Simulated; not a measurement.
# BeCu, r2SCAN0: a self-consistent calculation at fixed positions

Program: an electronic-structure code (development build), plane waves with its own PAW datasets. The cell is strained, with displaced atoms. It was generated, and needn't be a real material.

## Input

Lengths are in Å, energies in eV and positions fractional. Keys for the starting density, mixing and convergence are left out.

```yaml
crystal:
  lattice:
    - [2.735194, 0.040172, 0.001275]
    - [0.040172, 2.721865, -0.047626]
    - [0.001275, -0.047626, 2.701937]
  atoms:
    - { symbol: Be, position: [0.991103, 0.004486, 0.003777] }
    - { symbol: Cu, position: [0.499018, 0.517974, 0.522012], spin: 1.0 }
kpoints:
  mp_grid: { grid: [4, 4, 4], shift: [0, 0, 0] }
magnetization:
  spin_polarized: true
scf:
  occupations: { method: fermi_dirac }
hamiltonian:
  pseudopotentials: { kind: paw }
  xc: r2scan0
basis:
  ecutwfc: 500
```

## Result

The hybrid ran on the mesh above. Its free energy and density were then corrected to a 7×7×7 mesh, by adding the change that an r2SCAN run showed between the two meshes.

- Free energy: -6722.5673 eV per cell, -3361.2837 eV per atom (its zero depends on the PAW datasets)
- Valence electrons: 21
- k-points at the start of the run: 36
- Spin: collinear, with every site's spin moment under 0.01 μB

Electrons near each atom are the smooth valence density's integral over a sphere (radii in Å: Be 1.31, Cu 1.40). The spheres may overlap, only waves up to 11 Å⁻¹ are summed, and the values aren't ionic charges.

| Atom | Electrons |
|---|---|
| Be 1 | 2.07 |
| Cu 2 | 18.96 |

Long-wave Fourier components of the smooth valence density, as the integral over the cell of the density times exp(-iG·r), in electrons:

| h k l | d, Å | Re | Im |
|---|---|---|---|
| 1 0 0 | 2.734 | -13.6 | -0.06 |
| 0 1 0 | 2.720 | -13.4 | 1.57 |
| 0 0 1 | 2.701 | -13.3 | 1.92 |
| 1 1 0 | 1.957 | 11.1 | -1.19 |
| 0 1 -1 | 1.951 | 11.2 | 0.28 |
| 1 0 1 | 1.923 | 10.9 | -1.45 |
| 1 0 -1 | 1.920 | 10.9 | 1.58 |
| 1 -1 0 | 1.901 | 10.8 | 1.30 |
| 0 1 1 | 1.884 | 10.5 | -2.69 |
| 1 1 -1 | 1.603 | -9.37 | -0.30 |
| 1 -1 1 | 1.573 | -9.19 | 0.17 |
| 1 1 1 | 1.567 | -8.87 | 2.21 |
| 1 -1 -1 | 1.536 | -8.66 | -2.27 |
| 2 0 0 | 1.367 | 7.61 | 0.09 |

This state isn't known to be the ground state.
